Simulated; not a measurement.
# In2Au2Li4, PBE: a self-consistent calculation at fixed positions

Program: an electronic-structure code (development build), plane waves with its own PAW datasets. The cell is a crystal's, with a point defect. It was generated, and needn't be a real material.

## Input

Lengths are in Å, energies in eV and positions fractional. Keys for the starting density, mixing and convergence are left out.

```yaml
crystal:
  lattice:
    - [-3.466647, -0.132397, 3.24312]
    - [3.371556, -0.069557, 3.148029]
    - [0.06284, 6.74156, -0.201954]
  atoms:
    - { symbol: In, position: [0.983128, 0.966172, 0.988357] }
    - { symbol: Au, position: [0.499654, 0.484824, 0.517085] }
    - { symbol: Li, position: [0.036869, 0.526967, 0.246196] }
    - { symbol: Li, position: [0.483189, 0.990334, 0.750984] }
    - { symbol: Au, position: [0.019725, 0.467415, 0.76033] }
    - { symbol: In, position: [0.520673, 0.994713, 0.241075] }
    - { symbol: Li, position: [0.019092, 0.018523, 0.506928] }
    - { symbol: Li, position: [0.526453, 0.501307, 0.971288] }
kpoints:
  mp_grid: { grid: [4, 4, 3], shift: [0.5, 0.0, 0.0] }
magnetization:
  spin_polarized: false
scf:
  occupations: { method: fermi_dirac }
  lower_state_search: "off"
hamiltonian:
  pseudopotentials: { kind: paw }
  xc: pbe
basis:
  ecutwfc: 420
```

## Result

- Free energy: -38316.2837 eV per cell, -4789.5355 eV per atom (its zero depends on the PAW datasets)
- Energy extrapolated to zero smearing: -38316.2388 eV per cell
- Valence electrons: 76
- k-points at the start of the run: 24
- Spin: not polarised

Electrons near each atom are the smooth valence density's integral over a sphere (radii in Å: In 1.40, Au 1.40, Li 1.40). The spheres may overlap, only waves up to 11 Å⁻¹ are summed, and the values aren't ionic charges.

| Atom | Electrons |
|---|---|
| In 1 | 11.56 |
| Au 2 | 17.77 |
| Li 3 | 2.62 |
| Li 4 | 2.68 |
| Au 5 | 17.83 |
| In 6 | 11.49 |
| Li 7 | 2.63 |
| Li 8 | 2.71 |

Long-wave Fourier components of the smooth valence density, as its integral over the cell times exp(-iG·r), in electrons:

| h k l | d, Å | Re | Im |
|---|---|---|---|
| 0 0 1 | 6.731 | -3.85 | 8.97 |
| 1 0 0 | 4.731 | -0.15 | -0.24 |
| 0 1 0 | 4.601 | -10.4 | -1.85 |
| 1 0 -1 | 3.979 | 17.1 | -16.4 |
| 0 1 -1 | 3.857 | 14.8 | 23.2 |
| 1 0 1 | 3.770 | 21.6 | 18.9 |
| 0 1 1 | 3.742 | 21.2 | -16.1 |
| 1 -1 0 | 3.418 | 0.70 | 3.20 |
| 0 0 2 | 3.365 | -0.33 | -0.33 |
| 1 1 0 | 3.190 | -0.28 | 3.13 |
| 1 -1 -1 | 3.069 | -3.28 | 1.77 |
| 1 -1 1 | 3.026 | -7.56 | -1.12 |
| 1 1 -1 | 2.954 | -8.05 | 3.38 |
| 1 0 -2 | 2.820 | -7.48 | -2.89 |

This state isn't known to be the ground state.
